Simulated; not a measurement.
# Ag, r2SCAN: a self-consistent calculation at fixed positions

Program: an electronic-structure code (development build), plane waves with its own PAW datasets. The system is an isolated atom, molecule or cluster in a periodic box.

## Input

Lengths are in Å, energies in eV and positions fractional. Keys for the starting density, mixing and convergence are left out.

```yaml
crystal:
  lattice:
    - [10.577683, 0.0, 0.0]
    - [0.0, 9.99109, 0.0]
    - [0.0, 0.0, 11.171711]
  atoms:
    - { symbol: Ag, position: [0.91453, 0.702328, 0.142826] }
kpoints:
  mp_grid: { grid: [1, 1, 1], shift: [0.0, 0.0, 0.0] }
magnetization:
  spin_polarized: false
scf:
  occupations: { method: fermi_dirac }
  lower_state_search: "off"
hamiltonian:
  pseudopotentials: { kind: paw }
  xc: r2scan
basis:
  ecutwfc: 500
```

## Result

- Free energy: -7600.8495 eV per cell, -7600.8495 eV per atom (its zero depends on the PAW datasets)
- Energy extrapolated to zero smearing: -7600.7802 eV per cell
- Valence electrons: 19
- k-points at the start of the run: 1
- Spin: not polarised

Electrons near each atom are the smooth valence density's integral over a sphere (radii in Å: Ag 1.40). The spheres may overlap, only waves up to 11 Å⁻¹ are summed, and the values aren't ionic charges.

| Atom | Electrons |
|---|---|
| Ag 1 | 17.81 |

Long-wave Fourier components of the smooth valence density, as its integral over the cell times exp(-iG·r), in electrons:

| h k l | d, Å | Re | Im |
|---|---|---|---|
| 0 0 1 | 11.172 | 11.4 | -14.4 |
| 1 0 0 | 10.578 | 15.7 | 9.36 |
| 0 1 0 | 9.991 | -5.37 | 17.4 |
| 1 0 1 | 7.681 | 16.6 | -6.24 |
| 1 0 -1 | 7.681 | 2.41 | 17.5 |
| 0 1 1 | 7.447 | 9.92 | 14.6 |
| 0 1 -1 | 7.447 | -16.4 | 6.43 |
| 1 1 0 | 7.263 | -13.0 | 11.8 |
| 1 -1 0 | 7.263 | 4.13 | -17.1 |
| 1 1 1 | 6.089 | 1.03 | 17.0 |
| 1 1 -1 | 6.089 | -16.8 | -2.76 |
| 1 -1 1 | 6.089 | -10.4 | -13.4 |
| 1 -1 -1 | 6.089 | 15.4 | -7.18 |
| 0 0 2 | 5.586 | -3.70 | -16.3 |

This state isn't known to be the ground state.
